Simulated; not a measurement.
# Br2F4C6, PBE: a self-consistent calculation at fixed positions

Program: an electronic-structure code (development build), plane waves with its own PAW datasets. The cell is a known structure type with other elements put in, then strained and with its atoms displaced. It was generated, and needn't be a real material.

## Input

Lengths are in Å, energies in eV and positions fractional. Keys for the starting density, mixing and convergence are left out.

```yaml
crystal:
  lattice:
    - [4.573523, 3.896817, -0.005359]
    - [4.405073, -3.698438, 0.108385]
    - [0.619702, 0.089979, -5.144139]
  atoms:
    - { symbol: Br, position: [0.233334, 0.242441, 0.390853] }
    - { symbol: Br, position: [0.757873, 0.760899, 0.620318] }
    - { symbol: F, position: [0.797979, 0.412915, 0.171491] }
    - { symbol: F, position: [0.590693, 0.202772, 0.842718] }
    - { symbol: F, position: [0.203261, 0.594777, 0.825083] }
    - { symbol: F, position: [0.411329, 0.793481, 0.16957] }
    - { symbol: C, position: [0.109788, 0.10223, 0.17428] }
    - { symbol: C, position: [0.894593, 0.8971, 0.818406] }
    - { symbol: C, position: [0.905257, 0.206294, 0.07771] }
    - { symbol: C, position: [0.794661, 0.110944, 0.914741] }
    - { symbol: C, position: [0.102113, 0.794004, 0.917184] }
    - { symbol: C, position: [0.201979, 0.90222, 0.081802] }
kpoints:
  mp_grid: { grid: [3, 3, 4], shift: [0.5, 0.5, 0.5] }
magnetization:
  spin_polarized: false
scf:
  occupations: { method: fermi_dirac }
  lower_state_search: "off"
hamiltonian:
  pseudopotentials: { kind: paw }
  xc: pbe
basis:
  ecutwfc: 420
```

## Result

- Free energy: -10298.7823 eV per cell, -858.2319 eV per atom (its zero depends on the PAW datasets)
- Energy extrapolated to zero smearing: -10298.7823 eV per cell
- Valence electrons: 66
- k-points at the start of the run: 18
- Spin: not polarised

Electrons near each atom are the smooth valence density's integral over a sphere (radii in Å: Br 1.40, F 0.96, C 1.06). The spheres may overlap, only waves up to 11 Å⁻¹ are summed, and the values aren't ionic charges.

| Atom | Electrons |
|---|---|
| Br 1 | 6.48 |
| Br 2 | 6.54 |
| F 3 | 6.84 |
| F 4 | 6.85 |
| F 5 | 6.89 |
| F 6 | 6.76 |
| C 7 | 5.01 |
| C 8 | 4.86 |
| C 9 | 5.20 |
| C 10 | 5.30 |
| C 11 | 5.35 |
| C 12 | 5.18 |

Long-wave Fourier components of the smooth valence density, as its integral over the cell times exp(-iG·r), in electrons:

| h k l | d, Å | Re | Im |
|---|---|---|---|
| 1 0 0 | 5.899 | 6.43 | -0.09 |
| 0 1 0 | 5.667 | 5.89 | 0.11 |
| 0 0 1 | 5.149 | 18.9 | 0.25 |
| 1 1 0 | 4.460 | 8.67 | -0.56 |
| 1 0 1 | 4.074 | -1.94 | 0.56 |
| 0 1 1 | 3.900 | -1.31 | -0.09 |
| 1 -1 0 | 3.794 | -7.99 | 0.12 |
| 0 1 -1 | 3.728 | 8.60 | -0.60 |
| 1 0 -1 | 3.709 | 7.69 | 0.12 |
| 1 1 1 | 3.566 | -11.1 | 0.19 |
| 1 1 -1 | 3.206 | 40.9 | -0.23 |
| 1 -1 1 | 3.099 | -13.0 | -0.63 |
| 1 -1 -1 | 3.011 | -12.2 | -0.43 |
| 2 0 0 | 2.949 | -10.5 | -0.43 |

This state isn't known to be the ground state.
